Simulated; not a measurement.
# Tb2O4, r2SCAN: a self-consistent calculation at fixed positions

Program: an electronic-structure code (development build), plane waves with its own PAW datasets. The cell is a known structure type with other elements put in, at an estimated volume. It was generated, and needn't be a real material.

## Input

Lengths are in Å, energies in eV and positions fractional. Keys for the starting density, mixing and convergence are left out.

```yaml
crystal:
  lattice:
    - [2.5805899, 2.5805899, 0.0]
    - [-2.5805899, 2.5805899, 0.0]
    - [0.0, 0.0, 5.1611798]
  atoms:
    - { symbol: Tb, position: [0.0, 0.0, 0.0], spin: 7.0 }
    - { symbol: Tb, position: [0.5, 0.5, 0.5], spin: -7.0 }
    - { symbol: O, position: [0.5, 0.0, 0.25] }
    - { symbol: O, position: [0.0, 0.5, 0.75] }
    - { symbol: O, position: [0.5, 0.0, 0.75] }
    - { symbol: O, position: [0.0, 0.5, 0.25] }
kpoints:
  mp_grid: { grid: [5, 5, 4], shift: [0.5, 0.5, 0.5] }
magnetization:
  spin_polarized: true
scf:
  occupations: { method: gaussian, width: 0.0489 }
hamiltonian:
  pseudopotentials: { kind: paw }
  xc: r2scan
basis:
  ecutwfc: 500
```

## Result

- Free energy: -22197.8947 eV per cell, -3699.6491 eV per atom (its zero depends on the PAW datasets)
- Energy extrapolated to zero smearing: -22197.8947 eV per cell
- Valence electrons: 62
- k-points at the start of the run: 12
- Spin: collinear
- Total spin moment of the cell: about 0.0 μB

Electrons near each atom are the smooth valence density's integral over a sphere (radii in Å: Tb 1.40, O 0.95). The spheres may overlap, only waves up to 11 Å⁻¹ are summed, and the values aren't ionic charges. The spin moments are the program's own, from other spheres that don't overlap.

| Atom | Electrons | Spin moment, μB |
|---|---|---|
| Tb 1 | 16.95 | 6.42 |
| Tb 2 | 16.95 | -6.42 |
| O 3 | 5.79 | 0.00 |
| O 4 | 5.79 | 0.00 |
| O 5 | 5.79 | 0.00 |
| O 6 | 5.79 | 0.00 |

Long-wave Fourier components of the smooth valence density, as its integral over the cell times exp(-iG·r), in electrons:

| h k l | d, Å | Re | Im |
|---|---|---|---|
| 0 1 1 | 2.980 | 22.7 | 0.00 |
| 0 1 -1 | 2.980 | 22.7 | 0.00 |
| 1 0 1 | 2.980 | 22.7 | 0.00 |
| 1 0 -1 | 2.980 | 22.7 | 0.00 |
| 0 0 2 | 2.581 | 3.59 | 0.00 |
| 1 1 0 | 2.581 | 3.60 | 0.00 |
| 1 -1 0 | 2.581 | 3.60 | 0.00 |
| 0 2 0 | 1.825 | 23.6 | 0.00 |
| 1 1 2 | 1.825 | 23.6 | 0.00 |
| 1 1 -2 | 1.825 | 23.6 | 0.00 |
| 1 -1 2 | 1.825 | 23.6 | 0.00 |
| 1 -1 -2 | 1.825 | 23.6 | 0.00 |
| 2 0 0 | 1.825 | 23.6 | 0.00 |
| 0 1 3 | 1.556 | 9.67 | 0.00 |

This state isn't known to be the ground state. An open f shell has many self-consistent states, and a run often ends in a higher one.
